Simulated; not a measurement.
# Cl8Ir2Br, PBE: a self-consistent calculation at fixed positions

Program: an electronic-structure code (development build), plane waves with its own PAW datasets. The cell is a crystal's, with a point defect. It was generated, and needn't be a real material.

## Input

Lengths are in Å, energies in eV and positions fractional. Keys for the starting density, mixing and convergence are left out.

```yaml
crystal:
  lattice:
    - [4.000931, 4.280566, -0.068842]
    - [4.042425, -4.261212, -3.452701]
    - [-4.105203, 4.438737, -3.730207]
  atoms:
    - { symbol: Cl, position: [0.155145, 0.163992, 0.377738] }
    - { symbol: Cl, position: [0.18139, 0.599796, 0.831005] }
    - { symbol: Cl, position: [0.806751, 0.348168, 0.16323] }
    - { symbol: Cl, position: [0.795915, 0.828894, 0.628571] }
    - { symbol: Ir, position: [0.020631, 0.005451, 0.040888] }
    - { symbol: Ir, position: [0.981362, 0.447299, 0.490845] }
    - { symbol: Cl, position: [0.245635, 0.71077, 0.370802] }
    - { symbol: Cl, position: [0.294241, 0.143728, 0.833823] }
    - { symbol: Cl, position: [0.769672, 0.836128, 0.157355] }
    - { symbol: Cl, position: [0.680243, 0.351666, 0.644364] }
    - { symbol: Br, position: [0.520548, 0.489737, 0.965349] }
kpoints:
  mp_grid: { grid: [3, 3, 3], shift: [0.0, 0.5, 0.5] }
magnetization:
  spin_polarized: false
scf:
  occupations: { method: fermi_dirac }
  lower_state_search: "off"
hamiltonian:
  pseudopotentials: { kind: paw }
  xc: pbe
basis:
  ecutwfc: 420
```

## Result

- Free energy: -35287.2546 eV per cell, -3207.9322 eV per atom (its zero depends on the PAW datasets)
- Energy extrapolated to zero smearing: -35287.1522 eV per cell
- Valence electrons: 97
- k-points at the start of the run: 14
- Spin: not polarised

Electrons near each atom are the smooth valence density's integral over a sphere (radii in Å: Cl 1.28, Ir 1.40, Br 1.40). The spheres may overlap, only waves up to 11 Å⁻¹ are summed, and the values aren't ionic charges.

| Atom | Electrons |
|---|---|
| Cl 1 | 6.68 |
| Cl 2 | 6.19 |
| Cl 3 | 6.24 |
| Cl 4 | 6.11 |
| Ir 5 | 15.87 |
| Ir 6 | 16.27 |
| Cl 7 | 6.08 |
| Cl 8 | 6.15 |
| Cl 9 | 6.33 |
| Cl 10 | 6.39 |
| Br 11 | 6.15 |

Long-wave Fourier components of the smooth valence density, as its integral over the cell times exp(-iG·r), in electrons:

| h k l | d, Å | Re | Im |
|---|---|---|---|
| 0 0 1 | 6.271 | 0.99 | -2.59 |
| 0 1 0 | 6.022 | -5.16 | -5.15 |
| 0 1 -1 | 5.942 | 19.6 | 8.78 |
| 1 0 0 | 5.845 | 29.5 | 1.05 |
| 1 0 1 | 4.393 | -2.64 | -10.7 |
| 1 -1 1 | 4.311 | 31.6 | -4.83 |
| 1 -1 0 | 4.228 | 5.25 | -1.96 |
| 1 0 -1 | 4.168 | -6.84 | 7.02 |
| 1 1 0 | 4.161 | 4.54 | -6.37 |
| 1 1 -1 | 4.037 | 29.7 | 9.06 |
| 0 1 1 | 3.588 | 18.1 | -2.74 |
| 0 1 -2 | 3.537 | -3.93 | 3.83 |
| 0 2 -1 | 3.403 | 5.94 | -9.70 |
| 0 0 2 | 3.136 | 13.8 | -2.93 |

This state isn't known to be the ground state.
